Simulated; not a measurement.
# S4Pt2Rb4, a composed functional: a self-consistent calculation at fixed positions

Program: an electronic-structure code (development build), plane waves with its own PAW datasets. The cell is disordered. It was generated, and needn't be a real material.

## Input

Lengths are in Å, energies in eV and positions fractional. Keys for the starting density, mixing and convergence are left out.

```yaml
crystal:
  lattice:
    - [6.780728, 0.784152, 1.459428]
    - [-0.144263, 6.267324, 0.116684]
    - [0.64321, -0.304713, 6.801964]
  atoms:
    - { symbol: S, position: [0.512127, 0.589951, 0.127742] }
    - { symbol: S, position: [0.637293, 0.280541, 0.911324] }
    - { symbol: S, position: [0.257297, 0.041751, 0.542177] }
    - { symbol: S, position: [0.810477, 0.661155, 0.885575] }
    - { symbol: Pt, position: [0.828256, 0.984394, 0.647265] }
    - { symbol: Pt, position: [0.126697, 0.728065, 0.371178] }
    - { symbol: Rb, position: [0.718098, 0.493936, 0.510706] }
    - { symbol: Rb, position: [0.234746, 0.733215, 0.874241] }
    - { symbol: Rb, position: [0.67895, 0.989234, 0.24209] }
    - { symbol: Rb, position: [0.206794, 0.246079, 0.165811] }
kpoints:
  mp_grid: { grid: [3, 3, 3], shift: [0.0, 0.0, 0.5] }
magnetization:
  spin_polarized: false
scf:
  occupations: { method: fermi_dirac }
  lower_state_search: "off"
hamiltonian:
  pseudopotentials: { kind: paw }
  xc:
    exchange: { pbe: { weight: 1.0, kappa: 0.726, mu: 0.1795 } }
    correlation: lda
basis:
  ecutwfc: 420
```

## Result

- Free energy: -41882.0418 eV per cell, -4188.2042 eV per atom (its zero depends on the PAW datasets)
- Energy extrapolated to zero smearing: -41881.9275 eV per cell
- Valence electrons: 96
- k-points at the start of the run: 14
- Spin: not polarised

Electrons near each atom are the smooth valence density's integral over a sphere (radii in Å: S 1.32, Pt 1.40, Rb 1.40). The spheres may overlap, only waves up to 11 Å⁻¹ are summed, and the values aren't ionic charges.

| Atom | Electrons |
|---|---|
| S 1 | 5.31 |
| S 2 | 5.32 |
| S 3 | 5.19 |
| S 4 | 5.23 |
| Pt 5 | 16.80 |
| Pt 6 | 16.84 |
| Rb 7 | 7.52 |
| Rb 8 | 7.53 |
| Rb 9 | 7.55 |
| Rb 10 | 7.52 |

Long-wave Fourier components of the smooth valence density, as the integral over the cell of the density times exp(-iG·r), in electrons:

| h k l | d, Å | Re | Im |
|---|---|---|---|
| 1 0 0 | 6.633 | 10.2 | 5.98 |
| 0 0 1 | 6.525 | -12.2 | -2.96 |
| 0 1 0 | 6.232 | 10.2 | 18.3 |
| 1 0 1 | 5.553 | -31.0 | -1.06 |
| 1 1 0 | 4.805 | 14.7 | 18.6 |
| 0 1 -1 | 4.645 | -12.1 | -14.9 |
| 0 1 1 | 4.380 | -7.90 | 0.03 |
| 1 -1 0 | 4.317 | -0.65 | -4.26 |
| 1 1 1 | 4.230 | -6.06 | 0.51 |
| 1 0 -1 | 4.082 | 3.43 | -5.33 |
| 1 -1 1 | 4.067 | -0.23 | 10.6 |
| 1 1 -1 | 3.587 | -5.19 | -11.5 |
| 2 0 1 | 3.394 | -15.9 | -6.49 |
| 1 0 2 | 3.350 | 11.9 | 3.93 |

This state isn't known to be the ground state.
